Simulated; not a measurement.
# CrO2H, PBE: a self-consistent calculation at fixed positions

Program: an electronic-structure code (development build), plane waves with its own PAW datasets. The cell is strained, with displaced atoms. It was generated, and needn't be a real material.

## Input

Lengths are in Å, energies in eV and positions fractional. Keys for the starting density, mixing and convergence are left out.

```yaml
crystal:
  lattice:
    - [2.986707, 0.081982, -0.007233]
    - [-1.422355, 2.564684, 0.043111]
    - [-0.05822, -1.668466, 4.538944]
  atoms:
    - { symbol: Cr, position: [0.981887, 0.996868, 0.987448], spin: 3, spin_axis: [1.0, 0.0, 0.0] }
    - { symbol: O, position: [0.614852, 0.202946, 0.794808] }
    - { symbol: O, position: [0.414416, 0.783236, 0.234675] }
    - { symbol: H, position: [0.523474, 0.987439, 0.47179] }
kpoints:
  mp_grid: { grid: [7, 7, 4], shift: [0.0, 0.5, 0.0] }
magnetization:
  noncollinear: true
  spin_orbit: false
  spin_spiral: { q: [0.5, 0.0, 0.0] }
scf:
  occupations: { method: fermi_dirac }
hamiltonian:
  pseudopotentials: { kind: paw }
  xc: pbe
basis:
  ecutwfc: 420
```

## Result

- Free energy: -4529.7516 eV per cell, -1132.4379 eV per atom (its zero depends on the PAW datasets)
- Energy extrapolated to zero smearing: -4529.7515 eV per cell
- Valence electrons: 27
- k-points at the start of the run: 99
- Spin: spinor wavefunctions

Electrons near each atom are the smooth valence density's integral over a sphere (radii in Å: Cr 1.40, O 0.95, H 0.66). The spheres may overlap, only waves up to 11 Å⁻¹ are summed, and the values aren't ionic charges. The spin moments are the program's own, under a smooth weight round each atom that overlaps its neighbours', so an atom can show some of a neighbour's spin and they needn't add up to the total. Each is in the spiral's frame at its atom.

| Atom | Electrons | Spin moment (x, y, z), μB |
|---|---|---|
| Cr 1 | 14.15 | 2.49, 0.00, 0.00 |
| O 2 | 5.79 | 0.11, 0.24, 0.00 |
| O 3 | 5.82 | 0.02, -0.09, 0.00 |
| H 4 | 0.82 | 0.00, 0.01, 0.00 |

Long-wave Fourier components of the smooth valence density, as the integral over the cell of the density times exp(-iG·r), in electrons:

| h k l | d, Å | Re | Im |
|---|---|---|---|
| 0 0 1 | 4.564 | 12.6 | 0.57 |
| 1 0 0 | 2.608 | 1.44 | 1.65 |
| 0 1 -1 | 2.542 | 0.75 | -1.44 |
| 1 -1 0 | 2.496 | 1.76 | 1.66 |
| 1 0 -1 | 2.464 | 11.8 | 0.17 |
| 0 1 0 | 2.457 | 10.4 | 0.27 |
| 1 -1 1 | 2.357 | 11.5 | 0.50 |
| 0 0 2 | 2.282 | 1.27 | 2.55 |
| 1 0 1 | 2.107 | 2.56 | 2.27 |
| 1 -1 -1 | 2.054 | 2.32 | 0.19 |
| 0 1 -2 | 2.042 | 3.47 | -1.88 |
| 0 1 1 | 1.915 | 11.7 | 0.26 |
| 1 0 -2 | 1.895 | 11.4 | 0.38 |
| 1 -1 2 | 1.840 | 10.4 | -0.17 |

This state isn't known to be the ground state.
